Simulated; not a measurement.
# O7Sc2Si2, PBE: a self-consistent calculation at fixed positions

Program: an electronic-structure code (development build), plane waves with its own PAW datasets. The cell matches entry 1528085 of the Crystallography Open Database, at 1.029 times its volume per atom.

## Input

Lengths are in Å, energies in eV and positions fractional. Keys for the starting density, mixing and convergence are left out.

```yaml
crystal:
  lattice:
    - [3.282183, 4.289096, 0.0]
    - [3.282183, -4.289096, 0.0]
    - [1.044666, 0.0, -4.609279]
  atoms:
    - { symbol: O, position: [0.3934, 0.0782, 0.7863] }
    - { symbol: O, position: [0.9218, 0.6066, 0.2137] }
    - { symbol: O, position: [0.6066, 0.9218, 0.2137] }
    - { symbol: O, position: [0.0782, 0.3934, 0.7863] }
    - { symbol: O, position: [0.0, 0.0, 0.5] }
    - { symbol: O, position: [0.3934, 0.3934, 0.2792] }
    - { symbol: O, position: [0.6066, 0.6066, 0.7208] }
    - { symbol: Sc, position: [0.30944, 0.69056, 0.0] }
    - { symbol: Sc, position: [0.69056, 0.30944, 0.0] }
    - { symbol: Si, position: [0.22379, 0.22379, 0.59156] }
    - { symbol: Si, position: [0.77621, 0.77621, 0.40844] }
kpoints:
  mp_grid: { grid: [4, 4, 4], shift: [0.0, 0.0, 0.0] }
magnetization:
  spin_polarized: false
scf:
  occupations: { method: fermi_dirac, width: 0.1324 }
  lower_state_search: "off"
hamiltonian:
  pseudopotentials: { kind: paw }
  xc: pbe
basis:
  ecutwfc: 420
```

## Result

- Free energy: -9532.6885 eV per cell, -866.6080 eV per atom (its zero depends on the PAW datasets)
- Energy extrapolated to zero smearing: -9532.6885 eV per cell
- Valence electrons: 72
- k-points at the start of the run: 24
- Spin: not polarised

Electrons near each atom are the smooth valence density's integral over a sphere (radii in Å: O 0.95, Sc 1.40, Si 1.40). The spheres may overlap, only waves up to 11 Å⁻¹ are summed, and the values aren't ionic charges.

| Atom | Electrons |
|---|---|
| O 1 | 5.84 |
| O 2 | 5.84 |
| O 3 | 5.84 |
| O 4 | 5.84 |
| O 5 | 5.99 |
| O 6 | 5.87 |
| O 7 | 5.87 |
| Sc 8 | 9.82 |
| Sc 9 | 9.82 |
| Si 10 | 7.03 |
| Si 11 | 7.03 |

Long-wave Fourier components of the smooth valence density, as its integral over the cell times exp(-iG·r), in electrons:

| h k l | d, Å | Re | Im |
|---|---|---|---|
| 0 1 0 | 5.131 | -7.58 | 0.00 |
| 1 0 0 | 5.131 | -7.58 | 0.00 |
| 0 0 1 | 4.609 | 10.5 | 0.00 |
| 1 -1 0 | 4.289 | -0.31 | 0.00 |
| 0 1 1 | 3.778 | -2.95 | 0.00 |
| 1 0 1 | 3.778 | -2.95 | 0.00 |
| 1 1 0 | 3.201 | -0.75 | 0.00 |
| 0 1 -1 | 3.162 | -13.6 | 0.00 |
| 1 0 -1 | 3.162 | -13.6 | 0.00 |
| 1 -1 1 | 3.140 | -19.2 | 0.00 |
| 1 -1 -1 | 3.140 | -19.2 | 0.00 |
| 1 1 1 | 2.953 | 16.9 | 0.00 |
| 1 -2 0 | 2.611 | 6.42 | 0.00 |
| 2 -1 0 | 2.611 | 6.42 | 0.00 |

This state isn't known to be the ground state.
